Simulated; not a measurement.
# La2W4, PBE with spin-orbit coupling: a self-consistent calculation at fixed positions

Program: an electronic-structure code (development build), plane waves with its own PAW datasets. The cell is a known structure type with other elements put in, at an estimated volume. It was generated, and needn't be a real material.

## Input

Lengths are in Å, energies in eV and positions fractional. Keys for the starting density, mixing and convergence are left out.

```yaml
crystal:
  lattice:
    - [0.0, 4.078253, 4.078253]
    - [4.078253, 0.0, 4.078253]
    - [4.078253, 4.078253, 0.0]
  atoms:
    - { symbol: La, position: [0.0, 0.0, 0.0] }
    - { symbol: La, position: [0.25, 0.25, 0.25] }
    - { symbol: W, position: [0.625, 0.625, 0.625], spin: 1, spin_axis: [0.70711, 0.70711, 0.0] }
    - { symbol: W, position: [0.125, 0.625, 0.625], spin: 1, spin_axis: [0.70711, 0.70711, 0.0] }
    - { symbol: W, position: [0.625, 0.625, 0.125], spin: 1, spin_axis: [0.70711, 0.70711, 0.0] }
    - { symbol: W, position: [0.625, 0.125, 0.625], spin: 1, spin_axis: [0.70711, 0.70711, 0.0] }
kpoints:
  mp_grid: { grid: [4, 4, 4], shift: [0.0, 0.0, 0.0] }
magnetization:
  noncollinear: true
  spin_orbit: true
scf:
  occupations: { method: fermi_dirac }
hamiltonian:
  pseudopotentials: { kind: paw_fr }
  xc: pbe
basis:
  ecutwfc: 420
```

## Result

- Free energy: -54146.2073 eV per cell, -9024.3679 eV per atom (its zero depends on the PAW datasets)
- Energy extrapolated to zero smearing: -54146.1193 eV per cell
- Valence electrons: 78
- k-points at the start of the run: 18
- Spin: spinor wavefunctions, with every site's spin moment under 0.01 μB

Electrons near each atom are the smooth valence density's integral over a sphere (radii in Å: La 1.40, W 1.40). The spheres may overlap, only waves up to 11 Å⁻¹ are summed, and the values aren't ionic charges.

| Atom | Electrons |
|---|---|
| La 1 | 8.32 |
| La 2 | 8.32 |
| W 3 | 12.32 |
| W 4 | 12.32 |
| W 5 | 12.32 |
| W 6 | 12.32 |

Long-wave Fourier components of the smooth valence density, as its integral over the cell times exp(-iG·r), in electrons:

| h k l | d, Å | Re | Im |
|---|---|---|---|
| 0 0 1 | 4.709 | -7.92 | 7.92 |
| 0 1 0 | 4.709 | -7.92 | 7.92 |
| 1 0 0 | 4.709 | -7.92 | 7.92 |
| 1 1 1 | 4.709 | -7.92 | -7.92 |
| 0 1 -1 | 2.884 | 7.45 | 0.00 |
| 1 0 -1 | 2.884 | 7.45 | 0.00 |
| 1 1 2 | 2.884 | 7.45 | 0.00 |
| 1 -1 0 | 2.884 | 7.45 | 0.00 |
| 1 2 1 | 2.884 | 7.45 | 0.00 |
| 2 1 1 | 2.884 | 7.45 | 0.00 |
| 1 1 -1 | 2.459 | 10.5 | -10.5 |
| 1 2 0 | 2.459 | 10.5 | 10.5 |
| 2 1 0 | 2.459 | 10.5 | 10.5 |
| 2 2 1 | 2.459 | 10.5 | -10.5 |

This state isn't known to be the ground state.
